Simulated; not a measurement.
# RbH, PBE: a self-consistent calculation at fixed positions

Program: an electronic-structure code (development build), plane waves with its own PAW datasets. The cell matches entry 4106785 of the Crystallography Open Database, at 1.041 times its volume per atom.

## Input

Lengths are in Å, energies in eV and positions fractional. Keys for the starting density, mixing and convergence are left out.

```yaml
crystal:
  lattice:
    - [0.0, 3.053823, 3.053823]
    - [3.053823, 0.0, 3.053823]
    - [3.053823, 3.053823, 0.0]
  atoms:
    - { symbol: Rb, position: [0.0, 0.0, 0.0] }
    - { symbol: H, position: [0.5, 0.5, 0.5] }
kpoints:
  mp_grid: { grid: [5, 5, 5], shift: [0.0, 0.0, 0.0] }
magnetization:
  spin_polarized: false
scf:
  occupations: { method: fermi_dirac }
  lower_state_search: "off"
hamiltonian:
  pseudopotentials: { kind: paw }
  xc: pbe
basis:
  ecutwfc: 420
```

## Result

- Free energy: -3283.5406 eV per cell, -1641.7703 eV per atom (its zero depends on the PAW datasets)
- Energy extrapolated to zero smearing: -3283.5406 eV per cell
- Valence electrons: 10
- k-points at the start of the run: 10
- Spin: not polarised

Electrons near each atom are the smooth valence density's integral over a sphere (radii in Å: Rb 1.40, H 0.66). The spheres may overlap, only waves up to 11 Å⁻¹ are summed, and the values aren't ionic charges.

| Atom | Electrons |
|---|---|
| Rb 1 | 7.45 |
| H 2 | 0.59 |

Long-wave Fourier components of the smooth valence density, as its integral over the cell times exp(-iG·r), in electrons:

| h k l | d, Å | Re | Im |
|---|---|---|---|
| 0 1 0 | 3.526 | 4.04 | 0.00 |
| 1 0 0 | 3.526 | 4.04 | 0.00 |
| 0 0 1 | 3.526 | 4.04 | 0.00 |
| 1 1 1 | 3.526 | 4.04 | 0.00 |
| 0 1 1 | 3.054 | 5.16 | 0.00 |
| 1 0 1 | 3.054 | 5.16 | 0.00 |
| 1 1 0 | 3.054 | 5.16 | 0.00 |
| 1 -1 0 | 2.159 | 2.78 | 0.00 |
| 0 1 -1 | 2.159 | 2.78 | 0.00 |
| 1 0 -1 | 2.159 | 2.78 | 0.00 |
| 1 1 2 | 2.159 | 2.78 | 0.00 |
| 1 2 1 | 2.159 | 2.78 | 0.00 |
| 2 1 1 | 2.159 | 2.78 | 0.00 |
| 1 -1 1 | 1.841 | 1.04 | 0.00 |

This state isn't known to be the ground state.
